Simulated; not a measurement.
# Mn2Ca2Ga2, PBE with spin-orbit coupling: a self-consistent calculation at fixed positions

Program: an electronic-structure code (development build), plane waves with its own PAW datasets. The cell is a known structure type with other elements put in, at an estimated volume. It was generated, and needn't be a real material.

## Input

Lengths are in Å, energies in eV and positions fractional. Keys for the starting density, mixing and convergence are left out.

```yaml
crystal:
  lattice:
    - [4.253447, 0.0, 0.0]
    - [0.0, 4.253447, 0.0]
    - [0.0, 0.0, 7.310298]
  atoms:
    - { symbol: Mn, position: [0.0, 0.0, 0.0] }
    - { symbol: Mn, position: [0.5, 0.5, 0.0] }
    - { symbol: Ca, position: [0.5, 0.0, 0.6616] }
    - { symbol: Ca, position: [0.0, 0.5, 0.3384] }
    - { symbol: Ga, position: [0.5, 0.0, 0.2197] }
    - { symbol: Ga, position: [0.0, 0.5, 0.7803] }
kpoints:
  mp_grid: { grid: [4, 4, 3], shift: [0.0, 0.0, 0.0] }
magnetization:
  noncollinear: true
  spin_orbit: true
scf:
  occupations: { method: fermi_dirac }
hamiltonian:
  pseudopotentials: { kind: paw_fr }
  xc: pbe
basis:
  ecutwfc: 420
```

## Result

- Free energy: -18997.1248 eV per cell, -3166.1875 eV per atom (its zero depends on the PAW datasets)
- Energy extrapolated to zero smearing: -18996.9405 eV per cell
- Valence electrons: 76
- k-points at the start of the run: 12
- Spin: spinor wavefunctions, with every site's spin moment under 0.01 μB

Electrons near each atom are the smooth valence density's integral over a sphere (radii in Å: Mn 1.40, Ca 1.40, Ga 1.40). The spheres may overlap, only waves up to 11 Å⁻¹ are summed, and the values aren't ionic charges.

| Atom | Electrons |
|---|---|
| Mn 1 | 14.21 |
| Mn 2 | 14.21 |
| Ca 3 | 8.45 |
| Ca 4 | 8.45 |
| Ga 5 | 12.10 |
| Ga 6 | 12.10 |

Long-wave Fourier components of the smooth valence density, as its integral over the cell times exp(-iG·r), in electrons:

| h k l | d, Å | Re | Im |
|---|---|---|---|
| 0 0 1 | 7.310 | 23.4 | 0.00 |
| 0 1 1 | 3.676 | 0.00 | -8.72 |
| 0 1 -1 | 3.676 | 0.00 | 8.72 |
| 1 0 1 | 3.676 | 0.00 | 8.72 |
| 1 0 -1 | 3.676 | 0.00 | -8.72 |
| 0 0 2 | 3.655 | -1.47 | 0.00 |
| 1 1 0 | 3.008 | -8.67 | 0.00 |
| 1 -1 0 | 3.008 | -8.67 | 0.00 |
| 1 1 1 | 2.781 | 22.0 | 0.00 |
| 1 1 -1 | 2.781 | 22.0 | 0.00 |
| 1 -1 1 | 2.781 | 22.0 | 0.00 |
| 1 -1 -1 | 2.781 | 22.0 | 0.00 |
| 0 1 2 | 2.772 | 0.00 | -15.7 |
| 0 1 -2 | 2.772 | 0.00 | 15.7 |

A later search on this cell and these settings reached a state 323 meV per atom lower, so the state above isn't the ground state.
